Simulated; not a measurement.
# OH2, r2SCAN: a self-consistent calculation at fixed positions

Program: an electronic-structure code (development build), plane waves with its own PAW datasets. The system is an isolated atom, molecule or cluster in a periodic box.

## Input

Lengths are in Å, energies in eV and positions fractional. Keys for the starting density, mixing and convergence are left out.

```yaml
crystal:
  lattice:
    - [9.154642, 0.0, 0.0]
    - [0.0, 9.293193, 0.0]
    - [0.0, 0.0, 9.532616]
  atoms:
    - { symbol: O, position: [0.456263818, 0.49317771, 0.471607973] }
    - { symbol: H, position: [0.543736182, 0.550538556, 0.438172699] }
    - { symbol: H, position: [0.48692264, 0.449461444, 0.561827301] }
kpoints:
  mp_grid: { grid: [1, 1, 1], shift: [0.0, 0.0, 0.0] }
magnetization:
  spin_polarized: false
scf:
  occupations: { method: fermi_dirac }
  lower_state_search: "off"
hamiltonian:
  pseudopotentials: { kind: paw }
  xc: r2scan
basis:
  ecutwfc: 500
```

## Result

- Free energy: -600.2812 eV per cell, -200.0937 eV per atom (its zero depends on the PAW datasets)
- Energy extrapolated to zero smearing: -600.2812 eV per cell
- Valence electrons: 8
- k-points at the start of the run: 1
- Spin: not polarised

Electrons near each atom are the smooth valence density's integral over a sphere (radii in Å: O 0.95, H 0.66). The spheres may overlap, only waves up to 11 Å⁻¹ are summed, and the values aren't ionic charges.

| Atom | Electrons |
|---|---|
| O 1 | 5.91 |
| H 2 | 0.94 |
| H 3 | 0.99 |

Long-wave Fourier components of the smooth valence density, as its integral over the cell times exp(-iG·r), in electrons:

| h k l | d, Å | Re | Im |
|---|---|---|---|
| 0 0 1 | 9.533 | -7.50 | -1.13 |
| 0 1 0 | 9.293 | -7.60 | -0.27 |
| 1 0 0 | 9.155 | -7.40 | -1.60 |
| 0 1 1 | 6.654 | 7.18 | 1.33 |
| 0 1 -1 | 6.654 | 7.08 | -0.83 |
| 1 0 1 | 6.603 | 6.73 | 2.56 |
| 1 0 -1 | 6.603 | 7.16 | 0.48 |
| 1 1 0 | 6.522 | 6.92 | 1.79 |
| 1 -1 0 | 6.522 | 7.14 | 1.28 |
| 1 1 1 | 5.383 | -6.34 | -2.67 |
| 1 1 -1 | 5.383 | -6.66 | -0.74 |
| 1 -1 1 | 5.383 | -6.45 | -2.24 |
| 1 -1 -1 | 5.383 | -6.97 | -0.20 |
| 0 0 2 | 4.766 | 6.21 | 1.98 |

This state isn't known to be the ground state.
